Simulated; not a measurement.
# F6NaVK2, PBEsol +U: a self-consistent calculation at fixed positions

Program: an electronic-structure code (development build), plane waves with its own PAW datasets. The cell is a known structure type with other elements put in, then strained and with its atoms displaced. It was generated, and needn't be a real material.

## Input

Lengths are in Å, energies in eV and positions fractional. Keys for the starting density, mixing and convergence are left out.

```yaml
crystal:
  lattice:
    - [0.028656, 4.034688, 3.827806]
    - [4.166874, 0.04234, 3.814122]
    - [4.276767, 4.130896, -0.067553]
  atoms:
    - { symbol: F, position: [0.767835, 0.239197, 0.216614], spin: 0.0 }
    - { symbol: F, position: [0.230881, 0.767531, 0.236553], spin: 0.0 }
    - { symbol: F, position: [0.238999, 0.78218, 0.763259], spin: 0.0 }
    - { symbol: F, position: [0.755191, 0.233679, 0.77574], spin: 0.0 }
    - { symbol: F, position: [0.245629, 0.230498, 0.774127], spin: 0.0 }
    - { symbol: F, position: [0.766142, 0.766986, 0.228014], spin: 0.0 }
    - { symbol: Na, position: [0.511295, 0.494512, 0.491731], spin: 0.0 }
    - { symbol: V, position: [0.003968, 0.96913, 0.014288], spin: 2.0 }
    - { symbol: K, position: [0.257102, 0.233414, 0.244784], spin: 0.0 }
    - { symbol: K, position: [0.751969, 0.733418, 0.754278], spin: 0.0 }
kpoints:
  mp_grid: { grid: [4, 4, 4], shift: [0.0, 0.0, 0.0] }
magnetization:
  spin_polarized: true
scf:
  occupations: { method: methfessel_paxton, width: 0.0227 }
hamiltonian:
  pseudopotentials: { kind: paw }
  xc: pbesol
  hubbard:
    projectors: all-electron-ortho-atomic
    sites: [{ species: V, l: d, u_eff: 2.65 }]
    double_counting: amf
basis:
  ecutwfc: 420
```

## Result

- Free energy: -12208.0762 eV per cell, -1220.8076 eV per atom (its zero depends on the PAW datasets)
- Energy extrapolated to zero smearing: -12208.0762 eV per cell
- Valence electrons: 82
- k-points at the start of the run: 36
- Spin: collinear
- Total spin moment of the cell: about 2.0 μB

Electrons near each atom are the smooth valence density's integral over a sphere (radii in Å: F 0.96, Na 1.40, V 1.40, K 1.40). The spheres may overlap, only waves up to 11 Å⁻¹ are summed, and the values aren't ionic charges. The spin moments are the program's own, from other spheres that don't overlap.

| Atom | Electrons | Spin moment, μB |
|---|---|---|
| F 1 | 6.72 | 0.02 |
| F 2 | 6.76 | 0.04 |
| F 3 | 6.75 | 0.04 |
| F 4 | 6.73 | 0.02 |
| F 5 | 6.74 | 0.02 |
| F 6 | 6.83 | 0.04 |
| Na 7 | 8.82 | 0.00 |
| V 8 | 13.96 | 1.25 |
| K 9 | 7.84 | 0.00 |
| K 10 | 7.84 | 0.00 |

Eigenvalues of the Hubbard occupation matrices (spin up; spin down):

- V 8 3d: 0.13 0.20 0.23 0.99 0.99; 0.10 0.11 0.13 0.20 0.23

Long-wave Fourier components of the smooth valence density, as its integral over the cell times exp(-iG·r), in electrons:

| h k l | d, Å | Re | Im |
|---|---|---|---|
| 0 0 1 | 4.760 | 8.42 | -1.20 |
| 1 1 1 | 4.653 | 6.50 | 0.54 |
| 1 0 0 | 4.617 | 5.36 | 0.27 |
| 0 1 0 | 4.598 | 6.96 | 1.45 |
| 0 1 1 | 4.205 | 17.5 | -0.18 |
| 1 0 1 | 4.060 | 17.1 | -1.03 |
| 1 1 0 | 3.854 | 16.9 | 0.17 |
| 1 1 2 | 2.970 | 14.7 | 0.72 |
| 1 -1 0 | 2.873 | 13.5 | -5.18 |
| 1 0 -1 | 2.870 | 13.9 | 1.51 |
| 0 1 -1 | 2.813 | 13.5 | 1.18 |
| 1 2 1 | 2.813 | 13.5 | 5.40 |
| 2 1 1 | 2.777 | 13.2 | 0.34 |
| 0 1 2 | 2.548 | -0.32 | -1.17 |

This state isn't known to be the ground state.
